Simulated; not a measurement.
# Nd2Cr2As2O2P, PBEsol: a self-consistent calculation at fixed positions

Program: an electronic-structure code (development build), plane waves with its own PAW datasets. The cell is a crystal's, with a point defect. It was generated, and needn't be a real material.

## Input

Lengths are in Å, energies in eV and positions fractional. Keys for the starting density, mixing and convergence are left out.

```yaml
crystal:
  lattice:
    - [4.110437, -0.048389, -0.000528]
    - [-0.048389, 4.073359, 0.076722]
    - [-0.001181, 0.171533, 9.577308]
  atoms:
    - { symbol: Nd, position: [0.23075, 0.254042, 0.136903] }
    - { symbol: Nd, position: [0.730548, 0.757374, 0.881276] }
    - { symbol: Cr, position: [0.750003, 0.253409, 0.499768] }
    - { symbol: Cr, position: [0.22, 0.729419, 0.514964] }
    - { symbol: As, position: [0.213112, 0.249416, 0.676621] }
    - { symbol: As, position: [0.765972, 0.768019, 0.331244] }
    - { symbol: O, position: [0.772425, 0.253574, 0.006624] }
    - { symbol: O, position: [0.215036, 0.787686, 0.007268] }
    - { symbol: P, position: [0.336433, 0.296916, 0.411514] }
kpoints:
  mp_grid: { grid: [5, 5, 2], shift: [0.0, 0.5, 0.0] }
magnetization:
  spin_polarized: false
scf:
  occupations: { method: fermi_dirac }
  lower_state_search: "off"
hamiltonian:
  pseudopotentials: { kind: paw }
  xc: pbesol
basis:
  ecutwfc: 420
```

## Result

- Free energy: -32660.6568 eV per cell, -3628.9619 eV per atom (its zero depends on the PAW datasets)
- Energy extrapolated to zero smearing: -32660.0176 eV per cell
- Valence electrons: 103
- k-points at the start of the run: 26
- Spin: not polarised

Electrons near each atom are the smooth valence density's integral over a sphere (radii in Å: Nd 1.40, Cr 1.40, As 1.40, O 0.95, P 1.39). The spheres may overlap, only waves up to 11 Å⁻¹ are summed, and the values aren't ionic charges.

| Atom | Electrons |
|---|---|
| Nd 1 | 11.62 |
| Nd 2 | 11.51 |
| Cr 3 | 13.98 |
| Cr 4 | 13.71 |
| As 5 | 14.13 |
| As 6 | 14.07 |
| O 7 | 5.63 |
| O 8 | 5.63 |
| P 9 | 5.76 |

Long-wave Fourier components of the smooth valence density, as its integral over the cell times exp(-iG·r), in electrons:

| h k l | d, Å | Re | Im |
|---|---|---|---|
| 0 0 1 | 9.572 | -14.5 | -2.35 |
| 0 0 2 | 4.786 | 20.8 | 0.68 |
| 1 0 0 | 4.110 | 6.35 | -2.05 |
| 0 1 0 | 4.071 | 0.14 | -3.17 |
| 0 1 1 | 3.796 | 8.70 | 1.98 |
| 1 0 1 | 3.777 | 6.96 | 2.55 |
| 1 0 -1 | 3.776 | -8.59 | 1.07 |
| 0 1 -1 | 3.697 | -3.04 | 2.76 |
| 0 0 3 | 3.191 | 0.71 | -0.32 |
| 0 1 2 | 3.159 | -28.6 | 2.35 |
| 1 0 2 | 3.119 | -29.7 | -2.05 |
| 1 0 -2 | 3.117 | 31.4 | 6.07 |
| 0 1 -2 | 3.046 | 25.1 | 0.16 |
| 1 -1 0 | 2.927 | 6.87 | 1.73 |

This state isn't known to be the ground state.
